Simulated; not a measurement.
# O7Zn2V2, a composed functional +U: a self-consistent calculation at fixed positions

Program: an electronic-structure code (development build), plane waves with its own PAW datasets. The cell matches entry 1537547 of the Crystallography Open Database, at 1.000 times its volume per atom.

## Input

Lengths are in Å, energies in eV and positions fractional. Keys for the starting density, mixing and convergence are left out.

```yaml
crystal:
  lattice:
    - [3.4662, 4.2197, 0.0]
    - [3.4662, -4.2197, 0.0]
    - [1.57786, 0.0, -4.77885]
  atoms:
    - { symbol: O, position: [0.4091, 0.4091, 0.795] }
    - { symbol: O, position: [0.5909, 0.5909, 0.205] }
    - { symbol: O, position: [0.367, 0.0632, 0.2915] }
    - { symbol: O, position: [0.9368, 0.633, 0.7085] }
    - { symbol: O, position: [0.633, 0.9368, 0.7085] }
    - { symbol: O, position: [0.0632, 0.367, 0.2915] }
    - { symbol: Zn, position: [0.3158, 0.6842, 0.5] }
    - { symbol: Zn, position: [0.6842, 0.3158, 0.5] }
    - { symbol: V, position: [0.2174, 0.2174, 0.0951], spin: 2.0 }
    - { symbol: V, position: [0.7826, 0.7826, 0.9049], spin: 2.0 }
    - { symbol: O, position: [0.0, 0.0, 0.0] }
kpoints:
  mp_grid: { grid: [4, 4, 4], shift: [0.5, 0.5, 0.5] }
magnetization:
  spin_polarized: true
scf:
  occupations: { method: fermi_dirac }
hamiltonian:
  pseudopotentials: { kind: paw }
  xc: { exchange: r2scan, correlation: pbesol }
  hubbard:
    projectors: all-electron-ortho-atomic
    sites: [{ species: V, l: d, u_eff: 3.72 }]
basis:
  ecutwfc: 500
```

## Result

- Free energy: -16489.4728 eV per cell, -1499.0430 eV per atom (its zero depends on the PAW datasets)
- Energy extrapolated to zero smearing: -16489.4728 eV per cell
- Valence electrons: 92
- k-points at the start of the run: 20
- Spin: collinear, with every site's spin moment under 0.01 μB

Electrons near each atom are the smooth valence density's integral over a sphere (radii in Å: O 0.95, Zn 1.40, V 1.40). The spheres may overlap, only waves up to 11 Å⁻¹ are summed, and the values aren't ionic charges.

| Atom | Electrons |
|---|---|
| O 1 | 5.84 |
| O 2 | 5.84 |
| O 3 | 5.86 |
| O 4 | 5.86 |
| O 5 | 5.86 |
| O 6 | 5.86 |
| Zn 7 | 11.17 |
| Zn 8 | 11.17 |
| V 9 | 15.56 |
| V 10 | 15.56 |
| O 11 | 5.92 |

Long-wave Fourier components of the smooth valence density, as the integral over the cell of the density times exp(-iG·r), in electrons:

| h k l | d, Å | Re | Im |
|---|---|---|---|
| 0 1 0 | 5.191 | -4.90 | 0.00 |
| 1 0 0 | 5.191 | -4.90 | 0.00 |
| 0 0 1 | 4.779 | -0.11 | 0.00 |
| 1 -1 0 | 4.220 | 15.4 | 0.00 |
| 0 1 1 | 4.050 | -3.60 | 0.00 |
| 1 0 1 | 4.050 | -3.60 | 0.00 |
| 1 1 0 | 3.291 | -6.90 | 0.00 |
| 1 1 1 | 3.224 | -39.8 | 0.00 |
| 1 -1 1 | 3.163 | 34.2 | 0.00 |
| 1 -1 -1 | 3.163 | 34.2 | 0.00 |
| 0 1 -1 | 3.149 | 26.0 | 0.00 |
| 1 0 -1 | 3.149 | 26.0 | 0.00 |
| 0 2 0 | 2.595 | -11.5 | 0.00 |
| 2 0 0 | 2.595 | -11.5 | 0.00 |

This state isn't known to be the ground state.
